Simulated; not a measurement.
# Ca2H2Br2, PBE: a self-consistent calculation at fixed positions

Program: an electronic-structure code (development build), plane waves with its own PAW datasets. The cell is strained, with displaced atoms. It was generated, and needn't be a real material.

## Input

Lengths are in Å, energies in eV and positions fractional. Keys for the starting density, mixing and convergence are left out.

```yaml
crystal:
  lattice:
    - [3.827138, -0.011198, 0.102718]
    - [-0.011198, 3.93127, 0.053057]
    - [0.210628, 0.108795, 8.037216]
  atoms:
    - { symbol: Ca, position: [0.977057, 0.515415, 0.158099] }
    - { symbol: Ca, position: [0.500896, 0.026092, 0.837375] }
    - { symbol: H, position: [0.973761, 0.007764, 0.004007] }
    - { symbol: H, position: [0.513336, 0.511775, 0.991892] }
    - { symbol: Br, position: [0.021186, 0.484165, 0.678637] }
    - { symbol: Br, position: [0.515663, 0.034768, 0.335306] }
kpoints:
  mp_grid: { grid: [5, 5, 3], shift: [0.0, 0.0, 0.5] }
magnetization:
  spin_polarized: false
scf:
  occupations: { method: cold, width: 0.0486 }
  lower_state_search: "off"
hamiltonian:
  pseudopotentials: { kind: paw }
  xc: pbe
basis:
  ecutwfc: 420
```

## Result

- Free energy: -9239.7143 eV per cell, -1539.9524 eV per atom (its zero depends on the PAW datasets)
- Energy extrapolated to zero smearing: -9239.7143 eV per cell
- Valence electrons: 36
- k-points at the start of the run: 38
- Spin: not polarised

Electrons near each atom are the smooth valence density's integral over a sphere (radii in Å: Ca 1.40, H 0.66, Br 1.40). The spheres may overlap, only waves up to 11 Å⁻¹ are summed, and the values aren't ionic charges.

| Atom | Electrons |
|---|---|
| Ca 1 | 8.41 |
| Ca 2 | 8.42 |
| H 3 | 0.67 |
| H 4 | 0.67 |
| Br 5 | 6.13 |
| Br 6 | 6.11 |

Long-wave Fourier components of the smooth valence density, as its integral over the cell times exp(-iG·r), in electrons:

| h k l | d, Å | Re | Im |
|---|---|---|---|
| 0 0 1 | 8.026 | 5.65 | 0.42 |
| 0 0 2 | 4.013 | -8.74 | 0.32 |
| 0 1 0 | 3.930 | -0.13 | -1.81 |
| 1 0 0 | 3.823 | -0.10 | 1.10 |
| 0 1 1 | 3.568 | 0.60 | 4.35 |
| 1 0 1 | 3.525 | 1.92 | -3.34 |
| 0 1 -1 | 3.492 | -1.45 | -3.59 |
| 1 0 -1 | 3.382 | -1.08 | 4.91 |
| 0 1 2 | 2.847 | 1.69 | 14.5 |
| 1 0 2 | 2.845 | 0.12 | -14.1 |
| 0 1 -2 | 2.770 | -1.36 | -12.6 |
| 1 -1 0 | 2.750 | -13.4 | -1.64 |
| 1 1 0 | 2.731 | -13.3 | 1.41 |
| 1 0 -2 | 2.697 | -0.25 | 13.0 |

This state isn't known to be the ground state.
